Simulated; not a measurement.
# Sb2Tl2Nb2O, PBE: a self-consistent calculation at fixed positions

Program: an electronic-structure code (development build), plane waves with its own PAW datasets. The cell is a known structure type with other elements put in, at an estimated volume. It was generated, and needn't be a real material.

## Input

Lengths are in Å, energies in eV and positions fractional. Keys for the starting density, mixing and convergence are left out.

```yaml
crystal:
  lattice:
    - [0.0, 4.294991, 0.0]
    - [4.294991, 0.0, 0.0]
    - [2.147495, 2.147495, -8.562845]
  atoms:
    - { symbol: Sb, position: [0.12149, 0.12149, 0.75702] }
    - { symbol: Sb, position: [0.87851, 0.87851, 0.24298] }
    - { symbol: Tl, position: [0.3188, 0.3188, 0.3624] }
    - { symbol: Tl, position: [0.6812, 0.6812, 0.6376] }
    - { symbol: Nb, position: [0.5, 0.0, 0.0] }
    - { symbol: Nb, position: [0.0, 0.5, 0.0] }
    - { symbol: O, position: [0.5, 0.5, 0.0] }
kpoints:
  mp_grid: { grid: [4, 4, 2], shift: [0.0, 0.0, 0.5] }
magnetization:
  spin_polarized: false
scf:
  occupations: { method: gaussian, width: 0.1122 }
  lower_state_search: "off"
hamiltonian:
  pseudopotentials: { kind: paw }
  xc: pbe
basis:
  ecutwfc: 420
```

## Result

- Free energy: -45530.1350 eV per cell, -6504.3050 eV per atom (its zero depends on the PAW datasets)
- Energy extrapolated to zero smearing: -45530.1181 eV per cell
- Valence electrons: 88
- k-points at the start of the run: 10
- Spin: not polarised

Electrons near each atom are the smooth valence density's integral over a sphere (radii in Å: Sb 1.40, Tl 1.40, Nb 1.40, O 0.95). The spheres may overlap, only waves up to 11 Å⁻¹ are summed, and the values aren't ionic charges.

| Atom | Electrons |
|---|---|
| Sb 1 | 13.21 |
| Sb 2 | 13.21 |
| Tl 3 | 11.26 |
| Tl 4 | 11.26 |
| Nb 5 | 11.35 |
| Nb 6 | 11.35 |
| O 7 | 5.73 |

Long-wave Fourier components of the smooth valence density, as its integral over the cell times exp(-iG·r), in electrons:

| h k l | d, Å | Re | Im |
|---|---|---|---|
| 0 0 1 | 8.563 | 15.3 | 0.00 |
| 0 0 2 | 4.281 | -1.99 | 0.00 |
| 0 1 0 | 4.166 | 3.45 | 0.00 |
| 0 1 1 | 4.166 | 3.45 | 0.00 |
| 1 0 0 | 4.166 | 3.45 | 0.00 |
| 1 0 1 | 4.166 | 3.45 | 0.00 |
| 0 1 2 | 3.432 | -2.47 | 0.00 |
| 0 1 -1 | 3.432 | -2.47 | 0.00 |
| 1 0 2 | 3.432 | -2.47 | 0.00 |
| 1 0 -1 | 3.432 | -2.47 | 0.00 |
| 1 1 1 | 3.037 | 22.8 | 0.00 |
| 1 -1 0 | 3.037 | 22.7 | 0.00 |
| 1 1 0 | 2.862 | -16.3 | 0.00 |
| 1 1 2 | 2.862 | -16.3 | 0.00 |

This state isn't known to be the ground state.
